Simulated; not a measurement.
# Co4B4Ce2, a composed functional: a self-consistent calculation at fixed positions

Program: an electronic-structure code (development build), plane waves with its own PAW datasets. The cell is a known structure type with other elements put in, at an estimated volume. It was generated, and needn't be a real material.

## Input

Lengths are in Å, energies in eV and positions fractional. Keys for the starting density, mixing and convergence are left out.

```yaml
crystal:
  lattice:
    - [0.0, 4.549005, 2.919337]
    - [0.0, -4.549005, 2.919337]
    - [5.163041, 0.0, -2.919337]
  atoms:
    - { symbol: Co, position: [0.74566, 0.49566, 0.99132] }
    - { symbol: Co, position: [0.00434, 0.75434, 0.50868] }
    - { symbol: Co, position: [0.25434, 0.50434, 0.00868] }
    - { symbol: Co, position: [0.99566, 0.24566, 0.49132] }
    - { symbol: B, position: [0.697, 0.803, 0.25] }
    - { symbol: B, position: [0.053, 0.447, 0.25] }
    - { symbol: B, position: [0.303, 0.197, 0.75] }
    - { symbol: B, position: [0.947, 0.553, 0.75] }
    - { symbol: Ce, position: [0.375, 0.125, 0.25] }
    - { symbol: Ce, position: [0.625, 0.875, 0.75] }
kpoints:
  mp_grid: { grid: [4, 4, 4], shift: [0.0, 0.0, 0.5] }
magnetization:
  spin_polarized: false
scf:
  occupations: { method: fermi_dirac }
  lower_state_search: standard
hamiltonian:
  pseudopotentials: { kind: paw }
  xc: { exchange: r2scan, correlation: pbe }
basis:
  ecutwfc: 500
```

## Result

- Free energy: -34331.0810 eV per cell, -3433.1081 eV per atom (its zero depends on the PAW datasets)
- Energy extrapolated to zero smearing: -34330.8881 eV per cell
- Valence electrons: 104
- k-points at the start of the run: 15
- Spin: not polarised

Electrons near each atom are the smooth valence density's integral over a sphere (radii in Å: Co 1.39, B 1.15, Ce 1.40). The spheres may overlap, only waves up to 11 Å⁻¹ are summed, and the values aren't ionic charges.

| Atom | Electrons |
|---|---|
| Co 1 | 17.21 |
| Co 2 | 17.21 |
| Co 3 | 17.21 |
| Co 4 | 17.21 |
| B 5 | 2.85 |
| B 6 | 2.85 |
| B 7 | 2.85 |
| B 8 | 2.85 |
| Ce 9 | 9.28 |
| Ce 10 | 9.28 |

Long-wave Fourier components of the smooth valence density, as the integral over the cell of the density times exp(-iG·r), in electrons:

| h k l | d, Å | Re | Im |
|---|---|---|---|
| 0 1 0 | 4.437 | -20.7 | 0.00 |
| 0 1 -1 | 4.437 | -20.7 | 0.00 |
| 1 0 0 | 4.437 | 20.7 | 0.00 |
| 1 0 -1 | 4.437 | -20.7 | 0.00 |
| 1 -1 1 | 3.413 | -3.83 | 0.00 |
| 1 -1 -1 | 3.413 | 3.83 | 0.00 |
| 0 1 1 | 2.819 | -30.6 | 0.00 |
| 0 1 -2 | 2.819 | -30.6 | 0.00 |
| 1 0 1 | 2.819 | -30.6 | 0.00 |
| 1 0 -2 | 2.819 | 30.6 | 0.00 |
| 1 -2 0 | 2.604 | -15.0 | 0.00 |
| 1 -2 1 | 2.604 | 15.0 | 0.00 |
| 2 -1 0 | 2.604 | 15.0 | 0.00 |
| 2 -1 -1 | 2.604 | 15.0 | 0.00 |

This state isn't known to be the ground state. Spin polarisation was switched off, and a magnetic state may lie much lower.
